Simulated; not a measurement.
# IFC3H9, PBE: a self-consistent calculation at fixed positions

Program: an electronic-structure code (development build), plane waves with its own PAW datasets. The system is an isolated atom, molecule or cluster in a periodic box.

## Input

Lengths are in Å, energies in eV and positions fractional. Keys for the starting density, mixing and convergence are left out.

```yaml
crystal:
  lattice:
    - [15.403593, 0.0, 0.0]
    - [0.0, 13.758046, 0.0]
    - [0.0, 0.0, 14.758297]
  atoms:
    - { symbol: I, position: [0.502427004, 0.469163706, 0.502953572] }
    - { symbol: F, position: [0.472490783, 0.393946343, 0.603772624] }
    - { symbol: C, position: [0.385843734, 0.433682509, 0.439402495] }
    - { symbol: H, position: [0.39868372, 0.373121668, 0.392908714] }
    - { symbol: H, position: [0.333261548, 0.414573707, 0.487513834] }
    - { symbol: H, position: [0.362818824, 0.494366626, 0.397445377] }
    - { symbol: C, position: [0.539341669, 0.570828355, 0.399282966] }
    - { symbol: H, position: [0.57761404, 0.526864943, 0.347833166] }
    - { symbol: H, position: [0.479183509, 0.592678694, 0.364572563] }
    - { symbol: H, position: [0.575664604, 0.626878332, 0.424173406] }
    - { symbol: C, position: [0.613583821, 0.520039048, 0.579593808] }
    - { symbol: H, position: [0.666738452, 0.466013316, 0.55513042] }
    - { symbol: H, position: [0.630092552, 0.591922485, 0.556422121] }
    - { symbol: H, position: [0.606033843, 0.514724423, 0.652166834] }
kpoints:
  mp_grid: { grid: [1, 1, 1], shift: [0.0, 0.0, 0.0] }
magnetization:
  spin_polarized: false
scf:
  occupations: { method: gaussian, width: 0.0358 }
  lower_state_search: "off"
hamiltonian:
  pseudopotentials: { kind: paw }
  xc: pbe
basis:
  ecutwfc: 420
```

## Result

- Free energy: -9213.4021 eV per cell, -658.1002 eV per atom (its zero depends on the PAW datasets)
- Energy extrapolated to zero smearing: -9213.3920 eV per cell
- Valence electrons: 45
- k-points at the start of the run: 1
- Spin: not polarised

Electrons near each atom are the smooth valence density's integral over a sphere (radii in Å: I 1.40, F 0.96, C 1.06, H 0.66). The spheres may overlap, only waves up to 11 Å⁻¹ are summed, and the values aren't ionic charges.

| Atom | Electrons |
|---|---|
| I 1 | 15.64 |
| F 2 | 6.77 |
| C 3 | 4.44 |
| H 4 | 0.86 |
| H 5 | 0.84 |
| H 6 | 0.86 |
| C 7 | 4.46 |
| H 8 | 0.82 |
| H 9 | 0.86 |
| H 10 | 0.96 |
| C 11 | 4.36 |
| H 12 | 0.79 |
| H 13 | 0.89 |
| H 14 | 0.88 |

Long-wave Fourier components of the smooth valence density, as its integral over the cell times exp(-iG·r), in electrons:

| h k l | d, Å | Re | Im |
|---|---|---|---|
| 1 0 0 | 15.404 | -39.7 | 0.76 |
| 0 0 1 | 14.758 | -39.2 | 0.99 |
| 0 1 0 | 13.758 | -40.3 | -6.38 |
| 1 0 1 | 10.656 | 32.5 | -1.37 |
| 1 0 -1 | 10.656 | 37.0 | 0.56 |
| 1 1 0 | 10.261 | 31.6 | 4.67 |
| 1 -1 0 | 10.261 | 39.4 | -6.91 |
| 0 1 1 | 10.063 | 38.4 | 5.08 |
| 0 1 -1 | 10.063 | 32.2 | 6.64 |
| 1 1 1 | 8.425 | -29.0 | -3.55 |
| 1 1 -1 | 8.425 | -26.9 | -5.63 |
| 1 -1 1 | 8.425 | -29.1 | 6.38 |
| 1 -1 -1 | 8.425 | -39.9 | 5.66 |
| 2 0 0 | 7.702 | 27.5 | -1.19 |

This state isn't known to be the ground state.
